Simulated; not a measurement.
# SiTiO3, BLYP: a self-consistent calculation at fixed positions

Program: an electronic-structure code (development build), plane waves with its own PAW datasets. The cell is a known structure type with other elements put in, at an estimated volume. It was generated, and needn't be a real material.

## Input

Lengths are in Å, energies in eV and positions fractional. Keys for the starting density, mixing and convergence are left out.

```yaml
crystal:
  lattice:
    - [-3.55561, 0.0, 0.0]
    - [0.0, -2.525909, 2.531701]
    - [0.0, 2.525909, 2.531701]
  atoms:
    - { symbol: Si, position: [0.0, 0.0, 0.0] }
    - { symbol: Ti, position: [0.5, 0.51, 0.51] }
    - { symbol: O, position: [0.0, 0.49, 0.49] }
    - { symbol: O, position: [0.5, 0.984, 0.49] }
    - { symbol: O, position: [0.5, 0.49, 0.984] }
kpoints:
  mp_grid: { grid: [5, 5, 5], shift: [0.5, 0.5, 0.5] }
magnetization:
  spin_polarized: false
scf:
  occupations: { method: fermi_dirac, width: 0.0171 }
  lower_state_search: "off"
hamiltonian:
  pseudopotentials: { kind: paw }
  xc: blyp
basis:
  ecutwfc: 420
```

## Result

- Free energy: -4852.2897 eV per cell, -970.4579 eV per atom (its zero depends on the PAW datasets)
- Energy extrapolated to zero smearing: -4852.2897 eV per cell
- Valence electrons: 34
- k-points at the start of the run: 27
- Spin: not polarised

Electrons near each atom are the smooth valence density's integral over a sphere (radii in Å: Si 1.40, Ti 1.40, O 0.95). The spheres may overlap, only waves up to 11 Å⁻¹ are summed, and the values aren't ionic charges.

| Atom | Electrons |
|---|---|
| Si 1 | 2.71 |
| Ti 2 | 14.41 |
| O 3 | 5.92 |
| O 4 | 5.93 |
| O 5 | 5.93 |

Long-wave Fourier components of the smooth valence density, as its integral over the cell times exp(-iG·r), in electrons:

| h k l | d, Å | Re | Im |
|---|---|---|---|
| 0 1 0 | 3.576 | -11.7 | 0.41 |
| 0 0 1 | 3.576 | -11.7 | 0.41 |
| 1 0 0 | 3.556 | -11.7 | 0.00 |
| 0 1 1 | 2.532 | 2.84 | -1.60 |
| 0 1 -1 | 2.526 | 2.81 | 0.00 |
| 1 1 0 | 2.522 | 2.80 | -0.80 |
| 1 -1 0 | 2.522 | 2.80 | 0.80 |
| 1 0 1 | 2.522 | 2.80 | -0.80 |
| 1 0 -1 | 2.522 | 2.80 | 0.80 |
| 1 1 1 | 2.062 | 4.72 | 2.12 |
| 1 -1 -1 | 2.062 | 4.72 | -2.12 |
| 1 1 -1 | 2.059 | 4.78 | 0.00 |
| 1 -1 1 | 2.059 | 4.78 | 0.00 |
| 0 2 0 | 1.788 | 11.8 | 0.70 |

This state isn't known to be the ground state.
